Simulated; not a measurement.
# Lu4O5FK, a composed functional: a self-consistent calculation at fixed positions

Program: an electronic-structure code (development build), plane waves with its own PAW datasets. The cell is a known structure type with other elements put in, at an estimated volume. It was generated, and needn't be a real material.

## Input

Lengths are in Å, energies in eV and positions fractional. Keys for the starting density, mixing and convergence are left out.

```yaml
crystal:
  lattice:
    - [4.411424, 0.0, 0.0]
    - [0.0, 4.411424, 0.0]
    - [0.0, 0.0, 8.893982]
  atoms:
    - { symbol: Lu, position: [0.5, 0.0, 0.0] }
    - { symbol: Lu, position: [0.0, 0.5, 0.0] }
    - { symbol: O, position: [0.0, 0.0, 0.0] }
    - { symbol: Lu, position: [0.5, 0.5, 0.2396] }
    - { symbol: Lu, position: [0.5, 0.5, 0.7604] }
    - { symbol: F, position: [0.5, 0.5, 0.5] }
    - { symbol: O, position: [0.0, 0.5, 0.252] }
    - { symbol: O, position: [0.5, 0.0, 0.252] }
    - { symbol: O, position: [0.0, 0.5, 0.748] }
    - { symbol: O, position: [0.5, 0.0, 0.748] }
    - { symbol: K, position: [0.0, 0.0, 0.5] }
kpoints:
  mp_grid: { grid: [4, 4, 2], shift: [0.0, 0.0, 0.0] }
magnetization:
  spin_polarized: false
scf:
  occupations: { method: gaussian, width: 0.1398 }
  lower_state_search: "off"
hamiltonian:
  pseudopotentials: { kind: paw }
  xc: { exchange: pbe, correlation: lyp }
basis:
  ecutwfc: 420
```

## Result

- Free energy: -64088.1781 eV per cell, -5826.1980 eV per atom (its zero depends on the PAW datasets)
- Energy extrapolated to zero smearing: -64088.1764 eV per cell
- Valence electrons: 146
- k-points at the start of the run: 12
- Spin: not polarised

Electrons near each atom are the smooth valence density's integral over a sphere (radii in Å: Lu 1.40, O 0.95, F 0.96, K 1.40). The spheres may overlap, only waves up to 11 Å⁻¹ are summed, and the values aren't ionic charges.

| Atom | Electrons |
|---|---|
| Lu 1 | 23.30 |
| Lu 2 | 23.30 |
| O 3 | 5.77 |
| Lu 4 | 23.15 |
| Lu 5 | 23.15 |
| F 6 | 6.69 |
| O 7 | 5.68 |
| O 8 | 5.68 |
| O 9 | 5.68 |
| O 10 | 5.68 |
| K 11 | 7.79 |

Long-wave Fourier components of the smooth valence density, as its integral over the cell times exp(-iG·r), in electrons:

| h k l | d, Å | Re | Im |
|---|---|---|---|
| 0 0 1 | 8.894 | 40.7 | 0.00 |
| 0 0 2 | 4.447 | -3.07 | 0.00 |
| 0 1 0 | 4.411 | -35.1 | 0.00 |
| 1 0 0 | 4.411 | -35.1 | 0.00 |
| 0 1 1 | 3.952 | 2.47 | 0.00 |
| 0 1 -1 | 3.952 | 2.47 | 0.00 |
| 1 0 1 | 3.952 | 2.47 | 0.00 |
| 1 0 -1 | 3.952 | 2.47 | 0.00 |
| 0 1 2 | 3.132 | 39.0 | 0.00 |
| 0 1 -2 | 3.132 | 39.0 | 0.00 |
| 1 0 2 | 3.132 | 39.0 | 0.00 |
| 1 0 -2 | 3.132 | 39.0 | 0.00 |
| 1 1 0 | 3.119 | -3.17 | 0.00 |
| 1 -1 0 | 3.119 | -3.17 | 0.00 |

This state isn't known to be the ground state.
